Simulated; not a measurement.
# Sr2S2As6, a composed functional: a self-consistent calculation at fixed positions

Program: an electronic-structure code (development build), plane waves with its own PAW datasets. The cell is a known structure type with other elements put in, at an estimated volume. It was generated, and needn't be a real material.

## Input

Lengths are in Å, energies in eV and positions fractional. Keys for the starting density, mixing and convergence are left out.

```yaml
crystal:
  lattice:
    - [7.526774, 0.0, 0.0]
    - [0.0, 6.272006, 0.0]
    - [-1.527808, 0.0, 4.869571]
  atoms:
    - { symbol: Sr, position: [0.7016, 0.25, 0.3473] }
    - { symbol: Sr, position: [0.2984, 0.75, 0.6527] }
    - { symbol: S, position: [0.1566, 0.25, 0.0639] }
    - { symbol: S, position: [0.8434, 0.75, 0.9361] }
    - { symbol: As, position: [0.1081, 0.25, 0.6735] }
    - { symbol: As, position: [0.8919, 0.75, 0.3265] }
    - { symbol: As, position: [0.3287, 0.4855, 0.1743] }
    - { symbol: As, position: [0.6713, 0.9855, 0.8257] }
    - { symbol: As, position: [0.6713, 0.5145, 0.8257] }
    - { symbol: As, position: [0.3287, 0.0145, 0.1743] }
kpoints:
  mp_grid: { grid: [2, 2, 2], shift: [0, 0, 0] }
magnetization:
  spin_polarized: false
scf:
  occupations: { method: fermi_dirac, width: 0.0339 }
hamiltonian:
  pseudopotentials: { kind: paw }
  xc: { exchange: pbe, correlation: pbe, exx: { coeff: 0.221 } }
basis:
  ecutwfc: 420
```

## Result

The hybrid ran on the mesh above. Its free energy and density were then corrected to a 3×3×4 mesh, by adding the change that a PBE run showed between the two meshes.

- Free energy: -38032.9612 eV per cell, -3803.2961 eV per atom (its zero depends on the PAW datasets)
- Valence electrons: 122
- k-points at the start of the run: 8
- Spin: not polarised

Electrons near each atom are the smooth valence density's integral over a sphere (radii in Å: Sr 1.40, S 1.32, As 1.40). The spheres may overlap, only waves up to 11 Å⁻¹ are summed, and the values aren't ionic charges.

| Atom | Electrons |
|---|---|
| Sr 1 | 8.14 |
| Sr 2 | 8.14 |
| S 3 | 6.66 |
| S 4 | 6.66 |
| As 5 | 14.47 |
| As 6 | 14.47 |
| As 7 | 14.51 |
| As 8 | 14.51 |
| As 9 | 14.51 |
| As 10 | 14.51 |

Long-wave Fourier components of the smooth valence density, as its integral over the cell times exp(-iG·r), in electrons:

| h k l | d, Å | Re | Im |
|---|---|---|---|
| 1 0 0 | 7.182 | -4.11 | 0.00 |
| 0 0 1 | 4.870 | 11.2 | 0.00 |
| 1 0 -1 | 4.744 | 3.90 | 0.00 |
| 1 1 0 | 4.724 | -13.5 | 0.00 |
| 1 -1 0 | 4.724 | 13.5 | 0.00 |
| 0 1 1 | 3.846 | 4.25 | 0.00 |
| 0 1 -1 | 3.846 | -4.25 | 0.00 |
| 1 1 -1 | 3.783 | -25.7 | 0.00 |
| 1 -1 -1 | 3.783 | 25.7 | 0.00 |
| 2 0 0 | 3.591 | -31.5 | 0.00 |
| 1 0 1 | 3.565 | -28.5 | 0.00 |
| 2 0 -1 | 3.420 | -54.0 | 0.00 |
| 0 2 0 | 3.136 | 4.79 | 0.00 |
| 2 1 0 | 3.116 | -27.3 | 0.00 |

This state isn't known to be the ground state.
